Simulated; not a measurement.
# Cd2Ge2Li4S8, PBEsol: a self-consistent calculation at fixed positions

Program: an electronic-structure code (development build), plane waves with its own PAW datasets. The cell is a known structure type with other elements put in, at an estimated volume, with no exact symmetry. It was generated, and needn't be a real material.

## Input

Lengths are in Å, energies in eV and positions fractional. Keys for the starting density, mixing and convergence are left out.

```yaml
crystal:
  lattice:
    - [7.99170364, 0.18524876, 0.07831122]
    - [0.16399723, 7.14725346, 0.10816235]
    - [0.06445948, 0.10056659, 6.0680506]
  atoms:
    - { symbol: Cd, position: [0.97099, 0.851324, 0.369584] }
    - { symbol: Cd, position: [0.505792, 0.135403, 0.870952] }
    - { symbol: Ge, position: [0.492749, 0.859573, 0.362989] }
    - { symbol: Ge, position: [0.006285, 0.164959, 0.877757] }
    - { symbol: Li, position: [0.763909, 0.661194, 0.884724] }
    - { symbol: Li, position: [0.765625, 0.326723, 0.362228] }
    - { symbol: Li, position: [0.235116, 0.685683, 0.879411] }
    - { symbol: Li, position: [0.2668, 0.331118, 0.400153] }
    - { symbol: S, position: [0.998183, 0.853672, 0.780832] }
    - { symbol: S, position: [0.503593, 0.155956, 0.292268] }
    - { symbol: S, position: [0.733727, 0.670115, 0.256783] }
    - { symbol: S, position: [0.75719, 0.319432, 0.748683] }
    - { symbol: S, position: [0.2727, 0.69234, 0.25536] }
    - { symbol: S, position: [0.225983, 0.344976, 0.747154] }
    - { symbol: S, position: [0.49294, 0.819104, 0.729513] }
    - { symbol: S, position: [0.008009, 0.204322, 0.212485] }
kpoints:
  mp_grid: { grid: [3, 3, 3], shift: [0.5, 0.5, 0.5] }
magnetization:
  spin_polarized: false
scf:
  occupations: { method: fermi_dirac }
  lower_state_search: "off"
hamiltonian:
  pseudopotentials: { kind: paw }
  xc: pbesol
basis:
  ecutwfc: 420
```

## Result

- Free energy: -32778.6297 eV per cell, -2048.6644 eV per atom (its zero depends on the PAW datasets)
- Energy extrapolated to zero smearing: -32778.6297 eV per cell
- Valence electrons: 128
- k-points at the start of the run: 14
- Spin: not polarised

Electrons near each atom are the smooth valence density's integral over a sphere (radii in Å: Cd 1.40, Ge 1.40, Li 1.40, S 1.32). The spheres may overlap, only waves up to 11 Å⁻¹ are summed, and the values aren't ionic charges.

| Atom | Electrons |
|---|---|
| Cd 1 | 18.72 |
| Cd 2 | 18.75 |
| Ge 3 | 13.24 |
| Ge 4 | 13.27 |
| Li 5 | 2.84 |
| Li 6 | 2.96 |
| Li 7 | 2.99 |
| Li 8 | 3.05 |
| S 9 | 5.35 |
| S 10 | 5.42 |
| S 11 | 5.33 |
| S 12 | 5.31 |
| S 13 | 5.28 |
| S 14 | 5.31 |
| S 15 | 5.38 |
| S 16 | 5.50 |

Long-wave Fourier components of the smooth valence density, as the integral over the cell of the density times exp(-iG·r), in electrons:

| h k l | d, Å | Re | Im |
|---|---|---|---|
| 1 0 0 | 7.984 | -0.10 | 2.70 |
| 0 1 0 | 7.139 | 33.0 | -0.17 |
| 0 0 1 | 6.065 | 0.67 | -0.61 |
| 1 1 0 | 5.447 | -4.55 | 5.85 |
| 1 -1 0 | 5.205 | -2.25 | -3.07 |
| 1 0 1 | 4.875 | -0.67 | -6.44 |
| 1 0 -1 | 4.785 | -4.97 | 3.92 |
| 0 1 1 | 4.694 | 28.0 | -25.3 |
| 0 1 -1 | 4.553 | -26.9 | -24.1 |
| 1 1 1 | 4.129 | -1.82 | -6.06 |
| 2 0 0 | 3.992 | 43.6 | 4.81 |
| 1 1 -1 | 3.980 | -1.91 | -0.58 |
| 1 -1 -1 | 3.970 | -4.93 | 6.63 |
| 1 -1 1 | 3.930 | -5.31 | -5.13 |

This state isn't known to be the ground state.
